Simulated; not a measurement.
# Pt4In2Sr4, a composed functional: a self-consistent calculation at fixed positions

Program: an electronic-structure code (development build), plane waves with its own PAW datasets. The cell is a known structure type with other elements put in, at an estimated volume, with no exact symmetry. It was generated, and needn't be a real material.

## Input

Lengths are in Å, energies in eV and positions fractional. Keys for the starting density, mixing and convergence are left out.

```yaml
crystal:
  lattice:
    - [5.0585419, 2.98724491, -0.0023071]
    - [5.02746147, -2.93396659, 0.02706778]
    - [1.83873291, 0.04946388, -8.07494267]
  atoms:
    - { symbol: Pt, position: [0.310033, 0.938532, 0.011844] }
    - { symbol: Pt, position: [0.967213, 0.695191, 0.523891] }
    - { symbol: Pt, position: [0.694876, 0.995773, 0.015297] }
    - { symbol: Pt, position: [0.978431, 0.295447, 0.50973] }
    - { symbol: In, position: [0.106068, 0.9223, 0.744558] }
    - { symbol: In, position: [0.877192, 0.144318, 0.22166] }
    - { symbol: Sr, position: [0.52593, 0.231934, 0.645229] }
    - { symbol: Sr, position: [0.810508, 0.521233, 0.881265] }
    - { symbol: Sr, position: [0.512424, 0.771669, 0.342586] }
    - { symbol: Sr, position: [0.232939, 0.51237, 0.171795] }
kpoints:
  mp_grid: { grid: [4, 4, 3], shift: [0.5, 0.0, 0.0] }
magnetization:
  spin_polarized: false
scf:
  occupations: { method: fermi_dirac }
  lower_state_search: "off"
hamiltonian:
  pseudopotentials: { kind: paw }
  xc:
    exchange: { pbe: { weight: 1.0, kappa: 0.964, mu: 0.2641 } }
    correlation: pbesol
basis:
  ecutwfc: 420
```

## Result

- Free energy: -76074.9530 eV per cell, -7607.4953 eV per atom (its zero depends on the PAW datasets)
- Energy extrapolated to zero smearing: -76074.8796 eV per cell
- Valence electrons: 138
- k-points at the start of the run: 24
- Spin: not polarised

Electrons near each atom are the smooth valence density's integral over a sphere (radii in Å: Pt 1.40, In 1.40, Sr 1.40). The spheres may overlap, only waves up to 11 Å⁻¹ are summed, and the values aren't ionic charges.

| Atom | Electrons |
|---|---|
| Pt 1 | 17.21 |
| Pt 2 | 17.17 |
| Pt 3 | 17.16 |
| Pt 4 | 17.26 |
| In 5 | 11.66 |
| In 6 | 11.66 |
| Sr 7 | 8.14 |
| Sr 8 | 8.18 |
| Sr 9 | 8.15 |
| Sr 10 | 8.18 |

Long-wave Fourier components of the smooth valence density, as its integral over the cell times exp(-iG·r), in electrons:

| h k l | d, Å | Re | Im |
|---|---|---|---|
| 0 0 1 | 8.079 | 2.20 | -1.33 |
| 1 0 0 | 5.091 | 23.9 | 7.46 |
| 0 1 0 | 5.055 | 22.8 | 4.02 |
| 1 1 0 | 4.920 | 0.38 | -5.25 |
| 1 1 1 | 4.684 | 2.78 | -2.13 |
| 1 0 1 | 4.566 | -25.3 | 3.28 |
| 0 1 1 | 4.502 | 25.6 | 6.62 |
| 0 1 -1 | 4.097 | 29.5 | 5.09 |
| 1 0 -1 | 4.088 | -28.5 | -8.42 |
| 0 0 2 | 4.040 | 27.9 | -13.6 |
| 1 1 -1 | 3.844 | 4.81 | 0.55 |
| 1 1 2 | 3.525 | -7.36 | -7.53 |
| 1 0 2 | 3.371 | 0.02 | 2.31 |
| 0 1 2 | 3.330 | -4.02 | 0.17 |

This state isn't known to be the ground state.
